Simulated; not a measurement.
# BLuRh3, r2SCAN: a self-consistent calculation at fixed positions

Program: an electronic-structure code (development build), plane waves with its own PAW datasets. The cell is a known structure type with other elements put in, then strained and with its atoms displaced. It was generated, and needn't be a real material.

## Input

Lengths are in Å, energies in eV and positions fractional. Keys for the starting density, mixing and convergence are left out.

```yaml
crystal:
  lattice:
    - [4.28749, -0.058457, -0.080845]
    - [-0.058457, 4.265026, -0.007057]
    - [-0.080845, -0.007057, 4.287567]
  atoms:
    - { symbol: B, position: [0.437843, 0.488033, 0.455994] }
    - { symbol: Lu, position: [0.033976, 0.999242, 0.017553] }
    - { symbol: Rh, position: [0.996512, 0.525881, 0.521369] }
    - { symbol: Rh, position: [0.438827, 0.04597, 0.520272] }
    - { symbol: Rh, position: [0.429143, 0.506791, 0.995453] }
kpoints:
  mp_grid: { grid: [4, 4, 4], shift: [0.0, 0.5, 0.5] }
magnetization:
  spin_polarized: false
scf:
  occupations: { method: fermi_dirac, width: 0.0512 }
  lower_state_search: "off"
hamiltonian:
  pseudopotentials: { kind: paw }
  xc: r2scan
basis:
  ecutwfc: 500
```

## Result

- Free energy: -34148.8457 eV per cell, -6829.7691 eV per atom (its zero depends on the PAW datasets)
- Energy extrapolated to zero smearing: -34148.8263 eV per cell
- Valence electrons: 79
- k-points at the start of the run: 32
- Spin: not polarised

Electrons near each atom are the smooth valence density's integral over a sphere (radii in Å: B 1.15, Lu 1.40, Rh 1.40). The spheres may overlap, only waves up to 11 Å⁻¹ are summed, and the values aren't ionic charges.

| Atom | Electrons |
|---|---|
| B 1 | 3.52 |
| Lu 2 | 22.96 |
| Rh 3 | 16.44 |
| Rh 4 | 16.50 |
| Rh 5 | 16.49 |

Long-wave Fourier components of the smooth valence density, as its integral over the cell times exp(-iG·r), in electrons:

| h k l | d, Å | Re | Im |
|---|---|---|---|
| 0 0 1 | 4.285 | 5.03 | 1.09 |
| 1 0 0 | 4.284 | 6.83 | -15.7 |
| 0 1 0 | 4.264 | 4.48 | -1.16 |
| 1 0 -1 | 3.089 | 7.43 | -2.47 |
| 1 -1 0 | 3.064 | 8.66 | -7.09 |
| 0 1 -1 | 3.029 | 7.80 | 3.93 |
| 0 1 1 | 3.016 | 8.04 | 0.10 |
| 1 1 0 | 2.982 | 6.51 | 1.78 |
| 1 0 1 | 2.974 | 7.42 | -5.53 |
| 1 -1 -1 | 2.522 | 37.2 | 11.7 |
| 1 1 -1 | 2.482 | 39.9 | 3.42 |
| 1 -1 1 | 2.465 | 37.5 | 3.99 |
| 1 1 1 | 2.415 | 38.1 | -4.36 |
| 0 0 2 | 2.143 | 35.2 | -5.95 |

This state isn't known to be the ground state.
